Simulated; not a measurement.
# O6Ti2Ba2, r2SCAN +U: a self-consistent calculation at fixed positions

Program: an electronic-structure code (development build), plane waves with its own PAW datasets. The cell matches entry 1542189 of the Crystallography Open Database, at 1.038 times its volume per atom.

## Input

Lengths are in Å, energies in eV and positions fractional. Keys for the starting density, mixing and convergence are left out.

```yaml
crystal:
  lattice:
    - [4.13330753, 0.0, 4.13330753]
    - [0.0, 4.13330753, 0.0]
    - [4.13330753, 0.0, -4.13330753]
  atoms:
    - { symbol: O, position: [0.25, 0.0, 0.75] }
    - { symbol: O, position: [0.75, 0.0, 0.25] }
    - { symbol: O, position: [0.25, 0.0, 0.25] }
    - { symbol: O, position: [0.75, 0.0, 0.75] }
    - { symbol: O, position: [0.0, 0.5, 0.0] }
    - { symbol: O, position: [0.5, 0.5, 0.5] }
    - { symbol: Ti, position: [0.0, 0.5, 0.5] }
    - { symbol: Ti, position: [0.5, 0.5, 0.0] }
    - { symbol: Ba, position: [0.0, 0.0, 0.0] }
    - { symbol: Ba, position: [0.5, 0.0, 0.5] }
kpoints:
  mp_grid: { grid: [3, 4, 3], shift: [0.5, 0.5, 0.5] }
magnetization:
  spin_polarized: true
scf:
  occupations: { method: fermi_dirac, width: 0.0109 }
hamiltonian:
  pseudopotentials: { kind: paw }
  xc: r2scan
  hubbard:
    projectors: all-electron-ortho-atomic
    sites: [{ species: Ti, l: d, u: 7.76, j: 0.67 }]
basis:
  ecutwfc: 500
```

## Result

- Free energy: -20332.0661 eV per cell, -2033.2066 eV per atom (its zero depends on the PAW datasets)
- Energy extrapolated to zero smearing: -20332.0637 eV per cell
- Valence electrons: 80
- k-points at the start of the run: 6
- Spin: collinear
- Total spin moment of the cell: about 6.0 μB

Electrons near each atom are the smooth valence density's integral over a sphere (radii in Å: O 0.95, Ti 1.40, Ba 1.40). The spheres may overlap, only waves up to 11 Å⁻¹ are summed, and the values aren't ionic charges. The spin moments are the program's own, from other spheres that don't overlap.

| Atom | Electrons | Spin moment, μB |
|---|---|---|
| O 1 | 5.75 | 0.22 |
| O 2 | 5.75 | 0.22 |
| O 3 | 5.75 | 0.22 |
| O 4 | 5.75 | 0.22 |
| O 5 | 5.74 | 0.20 |
| O 6 | 5.74 | 0.20 |
| Ti 7 | 10.13 | 1.82 |
| Ti 8 | 10.13 | 1.82 |
| Ba 9 | 8.50 | 0.19 |
| Ba 10 | 8.50 | 0.19 |

Long-wave Fourier components of the smooth valence density, as its integral over the cell times exp(-iG·r), in electrons:

| h k l | d, Å | Re | Im |
|---|---|---|---|
| 0 1 0 | 4.133 | 4.28 | 0.00 |
| 1 0 1 | 4.133 | 4.25 | 0.00 |
| 1 0 -1 | 4.133 | 4.25 | 0.00 |
| 0 0 2 | 2.923 | 11.7 | 0.00 |
| 1 1 1 | 2.923 | 11.8 | 0.00 |
| 1 1 -1 | 2.923 | 11.8 | 0.00 |
| 1 -1 1 | 2.923 | 11.8 | 0.00 |
| 1 -1 -1 | 2.923 | 11.8 | 0.00 |
| 2 0 0 | 2.923 | 11.7 | 0.00 |
| 0 1 2 | 2.386 | -30.5 | 0.00 |
| 0 1 -2 | 2.386 | -30.5 | 0.00 |
| 2 1 0 | 2.386 | -30.5 | 0.00 |
| 2 -1 0 | 2.386 | -30.5 | 0.00 |
| 0 2 0 | 2.067 | 31.9 | 0.00 |

This state isn't known to be the ground state.
